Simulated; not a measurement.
# Os2Cd4, a composed functional: a self-consistent calculation at fixed positions

Program: an electronic-structure code (development build), plane waves with its own PAW datasets. The cell is a known structure type with other elements put in, then strained and with its atoms displaced. It was generated, and needn't be a real material.

## Input

Lengths are in Å, energies in eV and positions fractional. Keys for the starting density, mixing and convergence are left out.

```yaml
crystal:
  lattice:
    - [5.705145, 0.009328, 0.000945]
    - [0.010655, 6.526552, -0.002056]
    - [0.000524, -0.000997, 3.165798]
  atoms:
    - { symbol: Os, position: [0.968032, 0.996185, 0.962526] }
    - { symbol: Os, position: [0.523783, 0.504307, 0.499016] }
    - { symbol: Cd, position: [0.176963, 0.351574, 0.973354] }
    - { symbol: Cd, position: [0.837668, 0.616707, 0.033505] }
    - { symbol: Cd, position: [0.630535, 0.147934, 0.52027] }
    - { symbol: Cd, position: [0.349467, 0.894845, 0.530653] }
kpoints:
  mp_grid: { grid: [3, 3, 6], shift: [0.0, 0.0, 0.5] }
magnetization:
  spin_polarized: false
scf:
  occupations: { method: fermi_dirac, width: 0.0175 }
  lower_state_search: "off"
hamiltonian:
  pseudopotentials: { kind: paw }
  xc: { exchange: rpbe, correlation: lda }
basis:
  ecutwfc: 420
```

## Result

- Free energy: -56232.5298 eV per cell, -9372.0883 eV per atom (its zero depends on the PAW datasets)
- Energy extrapolated to zero smearing: -56232.5281 eV per cell
- Valence electrons: 112
- k-points at the start of the run: 27
- Spin: not polarised

Electrons near each atom are the smooth valence density's integral over a sphere (radii in Å: Os 1.40, Cd 1.40). The spheres may overlap, only waves up to 11 Å⁻¹ are summed, and the values aren't ionic charges.

| Atom | Electrons |
|---|---|
| Os 1 | 14.81 |
| Os 2 | 15.02 |
| Cd 3 | 18.97 |
| Cd 4 | 19.15 |
| Cd 5 | 19.29 |
| Cd 6 | 19.04 |

Long-wave Fourier components of the smooth valence density, as its integral over the cell times exp(-iG·r), in electrons:

| h k l | d, Å | Re | Im |
|---|---|---|---|
| 0 1 0 | 6.527 | 0.88 | -5.11 |
| 1 0 0 | 5.705 | -5.43 | 2.54 |
| 1 1 0 | 4.302 | -4.31 | -1.38 |
| 1 -1 0 | 4.288 | 2.56 | -7.19 |
| 0 2 0 | 3.263 | 16.6 | -0.43 |
| 0 0 1 | 3.166 | -0.42 | 6.07 |
| 2 0 0 | 2.853 | -2.60 | 1.41 |
| 0 1 -1 | 2.849 | -21.1 | -5.09 |
| 0 1 1 | 2.848 | -14.5 | 6.46 |
| 1 2 0 | 2.837 | 40.8 | 2.94 |
| 1 -2 0 | 2.829 | -41.6 | 1.53 |
| 1 0 1 | 2.769 | 48.9 | -0.41 |
| 1 0 -1 | 2.768 | 39.7 | 1.60 |
| 2 1 0 | 2.617 | -27.1 | 5.79 |

This state isn't known to be the ground state.
